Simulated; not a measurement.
# Co2F4H2, PBE +U: a self-consistent calculation at fixed positions

Program: an electronic-structure code (development build), plane waves with its own PAW datasets. The cell is a known structure type with other elements put in, at an estimated volume. It was generated, and needn't be a real material.

## Input

Lengths are in Å, energies in eV and positions fractional. Keys for the starting density, mixing and convergence are left out.

```yaml
crystal:
  lattice:
    - [1.50541384, 2.6074548, 0.0]
    - [-3.01082768, 3.47660239, 4.62905983]
    - [1.50541384, 0.86914759, 4.62905983]
  atoms:
    - { symbol: Co, position: [0.0, 0.0, 0.0] }
    - { symbol: Co, position: [0.5, 0.5, 0.5] }
    - { symbol: F, position: [0.39235, 0.20255, 0.01275] }
    - { symbol: F, position: [0.89235, 0.70255, 0.51275] }
    - { symbol: F, position: [0.10765, 0.29745, 0.48725] }
    - { symbol: F, position: [0.60765, 0.79745, 0.98725] }
    - { symbol: H, position: [0.25, 0.25, 0.25] }
    - { symbol: H, position: [0.75, 0.75, 0.75] }
kpoints:
  mp_grid: { grid: [6, 4, 5], shift: [0.0, 0.0, 0.0] }
magnetization:
  spin_polarized: true
  magnetic_field: -29.07
scf:
  occupations: { method: fermi_dirac }
hamiltonian:
  pseudopotentials: { kind: paw }
  xc: pbe
  hubbard:
    projectors: all-electron-ortho-atomic
    sites: [{ species: Co, l: d, u_eff: 5.43 }]
basis:
  ecutwfc: 420
```

## Result

- Free energy: -13509.7729 eV per cell, -1688.7216 eV per atom (its zero depends on the PAW datasets)
- Energy extrapolated to zero smearing: -13509.7643 eV per cell
- Valence electrons: 64
- k-points at the start of the run: 62
- Spin: collinear
- Total spin moment of the cell: about -4.0 μB

Electrons near each atom are the smooth valence density's integral over a sphere (radii in Å: Co 1.39, F 0.96, H 0.66). The spheres may overlap, only waves up to 11 Å⁻¹ are summed, and the values aren't ionic charges. The spin moments are the program's own, from other spheres that don't overlap.

| Atom | Electrons | Spin moment, μB |
|---|---|---|
| Co 1 | 17.09 | -1.78 |
| Co 2 | 17.09 | -1.78 |
| F 3 | 6.77 | -0.03 |
| F 4 | 6.77 | -0.03 |
| F 5 | 6.77 | -0.03 |
| F 6 | 6.77 | -0.03 |
| H 7 | 0.57 | -0.01 |
| H 8 | 0.57 | -0.01 |

Long-wave Fourier components of the smooth valence density, as its integral over the cell times exp(-iG·r), in electrons:

| h k l | d, Å | Re | Im |
|---|---|---|---|
| 0 1 1 | 4.629 | 33.7 | 0.00 |
| 1 0 1 | 2.563 | 6.33 | 0.00 |
| 1 1 0 | 2.563 | 6.33 | 0.00 |
| 0 2 0 | 2.563 | 6.33 | 0.00 |
| 0 1 -1 | 2.441 | 30.5 | 0.00 |
| 1 2 1 | 2.441 | 30.5 | 0.00 |
| 1 -1 0 | 2.441 | 30.5 | 0.00 |
| 0 2 2 | 2.314 | 5.78 | 0.00 |
| 1 0 -1 | 2.085 | 8.88 | 0.00 |
| 1 1 2 | 2.085 | 8.88 | 0.00 |
| 0 3 1 | 2.085 | 8.88 | 0.00 |
| 0 0 2 | 1.901 | 32.9 | 0.00 |
| 1 3 2 | 1.901 | 32.9 | 0.00 |
| 1 -2 -1 | 1.901 | 32.9 | 0.00 |

This state isn't known to be the ground state.
